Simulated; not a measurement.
# Fe4O8SrK, PBE: a self-consistent calculation at fixed positions

Program: an electronic-structure code (development build), plane waves with its own PAW datasets. The cell is a known structure type with other elements put in, at an estimated volume. It was generated, and needn't be a real material.

## Input

Lengths are in Å, energies in eV and positions fractional. Keys for the starting density, mixing and convergence are left out.

```yaml
crystal:
  lattice:
    - [2.700683, 4.677717, 0.0]
    - [-2.700683, 4.677717, 0.0]
    - [0.0, 0.0, 8.015763]
  atoms:
    - { symbol: Fe, position: [0.3333, 0.3334, 0.2293] }
    - { symbol: Fe, position: [0.3333, 0.3334, 0.7707] }
    - { symbol: Fe, position: [0.6667, 0.6666, 0.7707] }
    - { symbol: Fe, position: [0.6667, 0.6666, 0.2293] }
    - { symbol: O, position: [0.347, 0.653, 0.296] }
    - { symbol: O, position: [0.0, 0.347, 0.296] }
    - { symbol: O, position: [0.653, 0.0, 0.296] }
    - { symbol: O, position: [0.0, 0.653, 0.704] }
    - { symbol: O, position: [0.653, 0.347, 0.704] }
    - { symbol: O, position: [0.347, 0.0, 0.704] }
    - { symbol: O, position: [0.3333, 0.3334, 0.0] }
    - { symbol: O, position: [0.6667, 0.6666, 0.0] }
    - { symbol: Sr, position: [0.0, 0.0, 0.5] }
    - { symbol: K, position: [0.0, 0.0, 0.0] }
kpoints:
  mp_grid: { grid: [4, 4, 3], shift: [0.0, 0.0, 0.0] }
magnetization:
  spin_polarized: false
scf:
  occupations: { method: gaussian, width: 0.0134 }
  lower_state_search: "off"
hamiltonian:
  pseudopotentials: { kind: paw }
  xc: pbe
basis:
  ecutwfc: 420
```

## Result

- Free energy: -27542.8210 eV per cell, -1967.3444 eV per atom (its zero depends on the PAW datasets)
- Energy extrapolated to zero smearing: -27542.8204 eV per cell
- Valence electrons: 131
- k-points at the start of the run: 17
- Spin: not polarised

Electrons near each atom are the smooth valence density's integral over a sphere (radii in Å: Fe 1.40, O 0.95, Sr 1.40, K 1.40). The spheres may overlap, only waves up to 11 Å⁻¹ are summed, and the values aren't ionic charges.

| Atom | Electrons |
|---|---|
| Fe 1 | 16.71 |
| Fe 2 | 16.71 |
| Fe 3 | 16.71 |
| Fe 4 | 16.71 |
| O 5 | 5.65 |
| O 6 | 5.65 |
| O 7 | 5.65 |
| O 8 | 5.65 |
| O 9 | 5.65 |
| O 10 | 5.65 |
| O 11 | 5.61 |
| O 12 | 5.61 |
| Sr 13 | 8.09 |
| K 14 | 7.83 |

Long-wave Fourier components of the smooth valence density, as its integral over the cell times exp(-iG·r), in electrons:

| h k l | d, Å | Re | Im |
|---|---|---|---|
| 0 0 1 | 8.016 | 8.94 | 0.00 |
| 0 1 0 | 4.678 | -20.4 | 0.00 |
| 1 1 0 | 4.678 | -20.3 | 0.00 |
| 1 0 0 | 4.678 | -20.3 | 0.00 |
| 0 1 1 | 4.040 | -8.03 | 0.00 |
| 0 1 -1 | 4.040 | -8.03 | 0.00 |
| 1 1 1 | 4.040 | -8.01 | 0.00 |
| 1 1 -1 | 4.040 | -8.01 | 0.00 |
| 1 0 1 | 4.040 | -8.01 | 0.00 |
| 1 0 -1 | 4.040 | -8.01 | 0.00 |
| 0 0 2 | 4.008 | -52.8 | 0.00 |
| 0 1 2 | 3.043 | 28.4 | 0.00 |
| 0 1 -2 | 3.043 | 28.4 | 0.00 |
| 1 1 2 | 3.043 | 28.4 | 0.00 |

This state isn't known to be the ground state.
